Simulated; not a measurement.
# Cu6S6, r2SCAN: a self-consistent calculation at fixed positions

Program: an electronic-structure code (development build), plane waves with its own PAW datasets. The cell matches entry 9008390 of the Crystallography Open Database, at 1.034 times its volume per atom.

## Input

Lengths are in Å, energies in eV and positions fractional. Keys for the starting density, mixing and convergence are left out.

```yaml
crystal:
  lattice:
    - [1.90265203, 3.32091908, 0.0]
    - [1.90265203, -3.32091908, 0.0]
    - [0.0, 0.0, -16.40740321]
  atoms:
    - { symbol: Cu, position: [0.3623, 0.6377, 0.25] }
    - { symbol: Cu, position: [0.6377, 0.3623, 0.75] }
    - { symbol: Cu, position: [0.3372, 0.6628, 0.893] }
    - { symbol: Cu, position: [0.6628, 0.3372, 0.393] }
    - { symbol: Cu, position: [0.6628, 0.3372, 0.107] }
    - { symbol: Cu, position: [0.3372, 0.6628, 0.607] }
    - { symbol: S, position: [0.3068, 0.6932, 0.75] }
    - { symbol: S, position: [0.6932, 0.3068, 0.25] }
    - { symbol: S, position: [0.0008, 0.9992, 0.9373] }
    - { symbol: S, position: [0.9992, 0.0008, 0.4373] }
    - { symbol: S, position: [0.9992, 0.0008, 0.0627] }
    - { symbol: S, position: [0.0008, 0.9992, 0.5627] }
kpoints:
  mp_grid: { grid: [5, 5, 2], shift: [0.0, 0.0, 0.0] }
magnetization:
  spin_polarized: false
scf:
  occupations: { method: fermi_dirac }
  lower_state_search: "off"
hamiltonian:
  pseudopotentials: { kind: paw }
  xc: r2scan
basis:
  ecutwfc: 500
```

## Result

- Free energy: -45225.7398 eV per cell, -3768.8117 eV per atom (its zero depends on the PAW datasets)
- Energy extrapolated to zero smearing: -45225.6795 eV per cell
- Valence electrons: 150
- k-points at the start of the run: 18
- Spin: not polarised

Electrons near each atom are the smooth valence density's integral over a sphere (radii in Å: Cu 1.40, S 1.32). The spheres may overlap, only waves up to 11 Å⁻¹ are summed, and the values aren't ionic charges.

| Atom | Electrons |
|---|---|
| Cu 1 | 18.84 |
| Cu 2 | 18.84 |
| Cu 3 | 18.69 |
| Cu 4 | 18.69 |
| Cu 5 | 18.69 |
| Cu 6 | 18.69 |
| S 7 | 5.63 |
| S 8 | 5.63 |
| S 9 | 5.54 |
| S 10 | 5.54 |
| S 11 | 5.54 |
| S 12 | 5.54 |

Long-wave Fourier components of the smooth valence density, as its integral over the cell times exp(-iG·r), in electrons:

| h k l | d, Å | Re | Im |
|---|---|---|---|
| 0 0 2 | 8.204 | -15.8 | 0.00 |
| 0 0 4 | 4.102 | -18.4 | 0.00 |
| 1 -1 0 | 3.321 | -25.4 | 0.00 |
| 0 1 0 | 3.302 | -41.6 | 0.00 |
| 1 0 0 | 3.302 | -41.6 | 0.00 |
| 1 -1 1 | 3.255 | -7.49 | 0.00 |
| 1 -1 -1 | 3.255 | 7.49 | 0.00 |
| 0 1 1 | 3.237 | -14.6 | 0.00 |
| 0 1 -1 | 3.237 | 14.6 | 0.00 |
| 1 0 1 | 3.237 | 14.6 | 0.00 |
| 1 0 -1 | 3.237 | -14.6 | 0.00 |
| 1 -1 2 | 3.078 | 10.2 | 0.00 |
| 1 -1 -2 | 3.078 | 10.2 | 0.00 |
| 0 1 2 | 3.063 | 21.5 | 0.00 |

This state isn't known to be the ground state.
